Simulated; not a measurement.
# Ca5Pd4Si6, a composed functional: a self-consistent calculation at fixed positions

Program: an electronic-structure code (development build), plane waves with its own PAW datasets. The cell is a known structure type with other elements put in, at an estimated volume. It was generated, and needn't be a real material.

## Input

Lengths are in Å, energies in eV and positions fractional. Keys for the starting density, mixing and convergence are left out.

```yaml
crystal:
  lattice:
    - [-2.09733, 4.989141, 6.940116]
    - [4.194659, 0.0, 0.0]
    - [2.09733, 4.989141, -6.940116]
  atoms:
    - { symbol: Ca, position: [0.0, 0.0, 0.0] }
    - { symbol: Ca, position: [0.27248, 0.27248, 0.72752] }
    - { symbol: Ca, position: [0.72752, 0.72752, 0.27248] }
    - { symbol: Ca, position: [0.6719, 0.5, 0.6719] }
    - { symbol: Ca, position: [0.3281, 0.5, 0.3281] }
    - { symbol: Pd, position: [0.43572, 0.16844, 0.09884] }
    - { symbol: Pd, position: [0.90116, 0.16844, 0.56428] }
    - { symbol: Pd, position: [0.56428, 0.83156, 0.90116] }
    - { symbol: Pd, position: [0.09884, 0.83156, 0.43572] }
    - { symbol: Si, position: [0.72997, 0.35364, 0.02269] }
    - { symbol: Si, position: [0.97731, 0.35364, 0.27003] }
    - { symbol: Si, position: [0.27003, 0.64636, 0.97731] }
    - { symbol: Si, position: [0.02269, 0.64636, 0.72997] }
    - { symbol: Si, position: [0.41114, 0.91114, 0.58886] }
    - { symbol: Si, position: [0.58886, 0.08886, 0.41114] }
kpoints:
  mp_grid: { grid: [3, 5, 3], shift: [0.0, 0.0, 0.0] }
magnetization:
  spin_polarized: false
scf:
  occupations: { method: fermi_dirac, width: 0.0609 }
  lower_state_search: "off"
hamiltonian:
  pseudopotentials: { kind: paw }
  xc: { exchange: rpw86, correlation: lyp }
basis:
  ecutwfc: 420
```

## Result

- Free energy: -41143.4211 eV per cell, -2742.8947 eV per atom (its zero depends on the PAW datasets)
- Energy extrapolated to zero smearing: -41143.3674 eV per cell
- Valence electrons: 146
- k-points at the start of the run: 16
- Spin: not polarised

Electrons near each atom are the smooth valence density's integral over a sphere (radii in Å: Ca 1.40, Pd 1.40, Si 1.40). The spheres may overlap, only waves up to 11 Å⁻¹ are summed, and the values aren't ionic charges.

| Atom | Electrons |
|---|---|
| Ca 1 | 8.46 |
| Ca 2 | 8.64 |
| Ca 3 | 8.64 |
| Ca 4 | 8.62 |
| Ca 5 | 8.62 |
| Pd 6 | 17.34 |
| Pd 7 | 17.34 |
| Pd 8 | 17.34 |
| Pd 9 | 17.34 |
| Si 10 | 3.40 |
| Si 11 | 3.40 |
| Si 12 | 3.40 |
| Si 13 | 3.40 |
| Si 14 | 3.51 |
| Si 15 | 3.51 |

Long-wave Fourier components of the smooth valence density, as its integral over the cell times exp(-iG·r), in electrons:

| h k l | d, Å | Re | Im |
|---|---|---|---|
| 0 0 1 | 8.102 | -5.58 | 0.00 |
| 1 0 0 | 8.102 | -5.58 | 0.00 |
| 1 0 -1 | 6.940 | -25.4 | 0.00 |
| 1 0 1 | 4.989 | -39.5 | 0.00 |
| 1 0 -2 | 4.197 | 7.15 | 0.00 |
| 2 0 -1 | 4.197 | 7.15 | 0.00 |
| 0 0 2 | 4.051 | 16.0 | 0.00 |
| 2 0 0 | 4.051 | 16.0 | 0.00 |
| 0 1 0 | 4.015 | 17.1 | 0.00 |
| 1 -1 -1 | 4.015 | 17.1 | 0.00 |
| 0 1 1 | 3.867 | 11.4 | 0.00 |
| 1 -1 0 | 3.867 | 11.4 | 0.00 |
| 2 0 -2 | 3.470 | -1.87 | 0.00 |
| 1 -1 -2 | 3.378 | 2.71 | 0.00 |

This state isn't known to be the ground state.
